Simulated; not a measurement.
# Br4Rb2I2Pd, PBE: a self-consistent calculation at fixed positions

Program: an electronic-structure code (development build), plane waves with its own PAW datasets. The cell is strained, with displaced atoms. It was generated, and needn't be a real material.

## Input

Lengths are in Å, energies in eV and positions fractional. Keys for the starting density, mixing and convergence are left out.

```yaml
crystal:
  lattice:
    - [-4.190141, 4.194048, 4.497116]
    - [4.18196, -4.149012, 4.447514]
    - [4.137131, 4.096002, -4.45514]
  atoms:
    - { symbol: Br, position: [0.194019, 0.201161, 0.389758] }
    - { symbol: Br, position: [0.197284, 0.759632, 0.969305] }
    - { symbol: Br, position: [0.819988, 0.790215, 0.60559] }
    - { symbol: Br, position: [0.7834, 0.215737, 0.996881] }
    - { symbol: Rb, position: [0.217911, 0.769746, 0.551634] }
    - { symbol: Rb, position: [0.755038, 0.270215, 0.507792] }
    - { symbol: I, position: [0.307725, 0.362359, 0.01893] }
    - { symbol: I, position: [0.635888, 0.679467, 0.967232] }
    - { symbol: Pd, position: [0.980463, 0.003629, 0.950707] }
kpoints:
  mp_grid: { grid: [3, 3, 3], shift: [0.0, 0.5, 0.0] }
magnetization:
  spin_polarized: false
scf:
  occupations: { method: methfessel_paxton, width: 0.0124 }
  lower_state_search: "off"
hamiltonian:
  pseudopotentials: { kind: paw }
  xc: pbe
basis:
  ecutwfc: 420
```

## Result

- Free energy: -39672.1098 eV per cell, -4408.0122 eV per atom (its zero depends on the PAW datasets)
- Energy extrapolated to zero smearing: -39672.1098 eV per cell
- Valence electrons: 98
- k-points at the start of the run: 14
- Spin: not polarised

Electrons near each atom are the smooth valence density's integral over a sphere (radii in Å: Br 1.40, Rb 1.40, I 1.40, Pd 1.40). The spheres may overlap, only waves up to 11 Å⁻¹ are summed, and the values aren't ionic charges.

| Atom | Electrons |
|---|---|
| Br 1 | 6.06 |
| Br 2 | 6.04 |
| Br 3 | 6.62 |
| Br 4 | 6.09 |
| Rb 5 | 7.46 |
| Rb 6 | 7.43 |
| I 7 | 15.00 |
| I 8 | 14.99 |
| Pd 9 | 17.64 |

Long-wave Fourier components of the smooth valence density, as its integral over the cell times exp(-iG·r), in electrons:

| h k l | d, Å | Re | Im |
|---|---|---|---|
| 1 0 0 | 6.111 | 10.0 | -0.65 |
| 1 0 -1 | 6.097 | 6.70 | -5.56 |
| 0 1 0 | 6.086 | 4.76 | 1.94 |
| 0 1 -1 | 6.049 | 12.3 | -2.94 |
| 1 -1 0 | 5.910 | 30.6 | 7.60 |
| 0 0 1 | 5.835 | 32.5 | 9.67 |
| 1 1 -1 | 4.472 | 6.13 | -4.81 |
| 1 -1 -1 | 4.159 | 31.9 | 10.2 |
| 1 -1 1 | 4.145 | 33.4 | 14.6 |
| 2 0 -1 | 3.581 | 9.02 | -2.74 |
| 1 1 0 | 3.560 | 14.1 | 1.56 |
| 0 2 -1 | 3.552 | 10.3 | -1.37 |
| 1 1 -2 | 3.539 | 5.24 | -3.06 |
| 2 -1 -1 | 3.455 | 6.14 | -2.05 |

This state isn't known to be the ground state.
